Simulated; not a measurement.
# HoC4H12, r2SCAN: a self-consistent calculation at fixed positions

Program: an electronic-structure code (development build), plane waves with its own PAW datasets. The system is an isolated atom, molecule or cluster in a periodic box.

## Input

Lengths are in Å, energies in eV and positions fractional. Keys for the starting density, mixing and convergence are left out.

```yaml
crystal:
  lattice:
    - [16.778363, 0.0, 0.0]
    - [0.0, 16.778363, 0.0]
    - [0.0, 0.0, 16.778363]
  atoms:
    - { symbol: Ho, position: [0.5, 0.5, 0.5] }
    - { symbol: C, position: [0.589171961, 0.589171961, 0.589171961] }
    - { symbol: H, position: [0.576513409, 0.576513409, 0.651621332] }
    - { symbol: H, position: [0.651621332, 0.576513409, 0.576513409] }
    - { symbol: H, position: [0.576513409, 0.651621332, 0.576513409] }
    - { symbol: C, position: [0.589171961, 0.410828039, 0.410828039] }
    - { symbol: H, position: [0.626585358, 0.373414642, 0.448522565] }
    - { symbol: H, position: [0.551477435, 0.373414642, 0.373414642] }
    - { symbol: H, position: [0.626585358, 0.448522565, 0.373414642] }
    - { symbol: C, position: [0.410828039, 0.589171961, 0.410828039] }
    - { symbol: H, position: [0.373414642, 0.626585358, 0.448522565] }
    - { symbol: H, position: [0.448522565, 0.626585358, 0.373414642] }
    - { symbol: H, position: [0.373414642, 0.551477435, 0.373414642] }
    - { symbol: C, position: [0.410828039, 0.410828039, 0.589171961] }
    - { symbol: H, position: [0.423486591, 0.423486591, 0.651621332] }
    - { symbol: H, position: [0.348378668, 0.423486591, 0.576513409] }
    - { symbol: H, position: [0.423486591, 0.348378668, 0.576513409] }
kpoints:
  mp_grid: { grid: [1, 1, 1], shift: [0.0, 0.0, 0.0] }
magnetization:
  spin_polarized: false
scf:
  occupations: { method: fermi_dirac }
hamiltonian:
  pseudopotentials: { kind: paw }
  xc: r2scan
basis:
  ecutwfc: 500
```

## Result

- Free energy: -12524.9562 eV per cell, -736.7621 eV per atom (its zero depends on the PAW datasets)
- Energy extrapolated to zero smearing: -12524.7137 eV per cell
- Valence electrons: 49
- k-points at the start of the run: 1 (the crystal's symmetry wasn't imposed)
- Spin: not polarised

Electrons near each atom are the smooth valence density's integral over a sphere (radii in Å: Ho 1.40, C 1.06, H 0.66). The spheres may overlap, only waves up to 11 Å⁻¹ are summed, and the values aren't ionic charges.

| Atom | Electrons |
|---|---|
| Ho 1 | 18.73 |
| C 2 | 4.33 |
| H 3 | 0.87 |
| H 4 | 0.87 |
| H 5 | 0.87 |
| C 6 | 4.33 |
| H 7 | 0.87 |
| H 8 | 0.87 |
| H 9 | 0.87 |
| C 10 | 4.33 |
| H 11 | 0.87 |
| H 12 | 0.87 |
| H 13 | 0.87 |
| C 14 | 4.33 |
| H 15 | 0.87 |
| H 16 | 0.87 |
| H 17 | 0.87 |

Long-wave Fourier components of the smooth valence density, as its integral over the cell times exp(-iG·r), in electrons:

| h k l | d, Å | Re | Im |
|---|---|---|---|
| 0 0 1 | 16.778 | -43.2 | 0.00 |
| 0 1 0 | 16.778 | -43.2 | 0.01 |
| 1 0 0 | 16.778 | -43.2 | 0.01 |
| 0 1 1 | 11.864 | 38.4 | -0.02 |
| 0 1 -1 | 11.864 | 38.4 | 0.00 |
| 1 0 1 | 11.864 | 38.4 | -0.02 |
| 1 0 -1 | 11.864 | 38.4 | 0.00 |
| 1 1 0 | 11.864 | 38.3 | -0.02 |
| 1 -1 0 | 11.864 | 38.4 | 0.00 |
| 1 1 1 | 9.687 | -34.4 | -4.28 |
| 1 1 -1 | 9.687 | -34.4 | 4.31 |
| 1 -1 1 | 9.687 | -34.4 | 4.35 |
| 1 -1 -1 | 9.687 | -34.4 | -4.35 |
| 0 0 2 | 8.389 | 28.9 | 0.02 |

This state isn't known to be the ground state.
